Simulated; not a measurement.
# YbOs2Si2, PBE: a self-consistent calculation at fixed positions

Program: an electronic-structure code (development build), plane waves with its own PAW datasets. The cell is strained, with displaced atoms. It was generated, and needn't be a real material.

## Input

Lengths are in Å, energies in eV and positions fractional. Keys for the starting density, mixing and convergence are left out.

```yaml
crystal:
  lattice:
    - [0.003436, 4.100598, -0.021325]
    - [4.100254, 0.003436, -0.013361]
    - [2.067455, 2.076931, -4.767232]
  atoms:
    - { symbol: Yb, position: [0.911646, 0.00635, 0.002262] }
    - { symbol: Os, position: [0.838765, 0.271677, 0.470721] }
    - { symbol: Os, position: [0.215417, 0.729073, 0.518218] }
    - { symbol: Si, position: [0.345028, 0.347248, 0.23022] }
    - { symbol: Si, position: [0.572545, 0.64724, 0.782572] }
kpoints:
  mp_grid: { grid: [5, 5, 4], shift: [0.0, 0.5, 0.0] }
magnetization:
  spin_polarized: false
scf:
  occupations: { method: fermi_dirac }
  lower_state_search: "off"
hamiltonian:
  pseudopotentials: { kind: paw }
  xc: pbe
basis:
  ecutwfc: 420
```

## Result

- Free energy: -37835.4214 eV per cell, -7567.0843 eV per atom (its zero depends on the PAW datasets)
- Energy extrapolated to zero smearing: -37835.3294 eV per cell
- Valence electrons: 64
- k-points at the start of the run: 51
- Spin: not polarised

Electrons near each atom are the smooth valence density's integral over a sphere (radii in Å: Yb 1.40, Os 1.40, Si 1.40). The spheres may overlap, only waves up to 11 Å⁻¹ are summed, and the values aren't ionic charges.

| Atom | Electrons |
|---|---|
| Yb 1 | 22.18 |
| Os 2 | 15.41 |
| Os 3 | 15.17 |
| Si 4 | 5.04 |
| Si 5 | 4.10 |

Long-wave Fourier components of the smooth valence density, as its integral over the cell times exp(-iG·r), in electrons:

| h k l | d, Å | Re | Im |
|---|---|---|---|
| 0 0 1 | 4.750 | -4.05 | -1.22 |
| 1 0 1 | 3.779 | 7.88 | 9.67 |
| 0 1 1 | 3.773 | 14.8 | -0.91 |
| 0 1 0 | 3.756 | 13.3 | -0.81 |
| 1 0 0 | 3.750 | 21.3 | 7.61 |
| 1 1 1 | 2.902 | -0.21 | 10.6 |
| 1 -1 0 | 2.897 | -1.55 | 12.5 |
| 1 0 2 | 2.519 | 14.5 | 7.38 |
| 0 1 2 | 2.514 | 17.3 | -0.86 |
| 0 1 -1 | 2.498 | 19.3 | -0.46 |
| 1 0 -1 | 2.494 | 5.40 | 9.58 |
| 1 1 2 | 2.490 | 27.4 | 5.32 |
| 1 -1 1 | 2.476 | 26.3 | 5.92 |
| 1 -1 -1 | 2.470 | 25.0 | 5.62 |

This state isn't known to be the ground state.
